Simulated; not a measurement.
# CsHg, PBE: a self-consistent calculation at fixed positions

Program: an electronic-structure code (development build), plane waves with its own PAW datasets. The cell is a known structure type with other elements put in, then strained and with its atoms displaced. It was generated, and needn't be a real material.

## Input

Lengths are in Å, energies in eV and positions fractional. Keys for the starting density, mixing and convergence are left out.

```yaml
crystal:
  lattice:
    - [4.424843, -0.061266, -0.030062]
    - [-0.061266, 4.523653, -0.037253]
    - [-0.030062, -0.037253, 4.454596]
  atoms:
    - { symbol: Cs, position: [0.477502, 0.51542, 0.464968] }
    - { symbol: Hg, position: [0.026746, 0.048272, 0.019658] }
kpoints:
  mp_grid: { grid: [4, 4, 4], shift: [0.0, 0.0, 0.5] }
magnetization:
  spin_polarized: false
scf:
  occupations: { method: fermi_dirac }
  lower_state_search: "off"
hamiltonian:
  pseudopotentials: { kind: paw }
  xc: pbe
basis:
  ecutwfc: 420
```

## Result

- Free energy: -19484.5326 eV per cell, -9742.2663 eV per atom (its zero depends on the PAW datasets)
- Energy extrapolated to zero smearing: -19484.4993 eV per cell
- Valence electrons: 29
- k-points at the start of the run: 32
- Spin: not polarised

Electrons near each atom are the smooth valence density's integral over a sphere (radii in Å: Cs 1.40, Hg 1.40). The spheres may overlap, only waves up to 11 Å⁻¹ are summed, and the values aren't ionic charges.

| Atom | Electrons |
|---|---|
| Cs 1 | 6.69 |
| Hg 2 | 18.52 |

Long-wave Fourier components of the smooth valence density, as its integral over the cell times exp(-iG·r), in electrons:

| h k l | d, Å | Re | Im |
|---|---|---|---|
| 0 1 0 | 4.522 | 10.1 | -4.30 |
| 0 0 1 | 4.454 | 10.8 | -3.11 |
| 1 0 0 | 4.423 | 10.6 | -3.40 |
| 1 -1 0 | 3.207 | 16.3 | 2.57 |
| 0 1 -1 | 3.200 | 16.1 | -3.40 |
| 1 0 -1 | 3.160 | 16.3 | -0.84 |
| 0 1 1 | 3.147 | 15.1 | -5.00 |
| 1 1 0 | 3.119 | 14.7 | -5.73 |
| 1 0 1 | 3.117 | 15.3 | -2.59 |
| 1 -1 1 | 2.605 | 9.00 | -0.83 |
| 1 -1 -1 | 2.600 | 8.41 | 2.76 |
| 1 1 -1 | 2.581 | 8.12 | -3.33 |
| 1 1 1 | 2.530 | 6.87 | -6.46 |
| 0 2 0 | 2.261 | 8.87 | -5.55 |

This state isn't known to be the ground state.
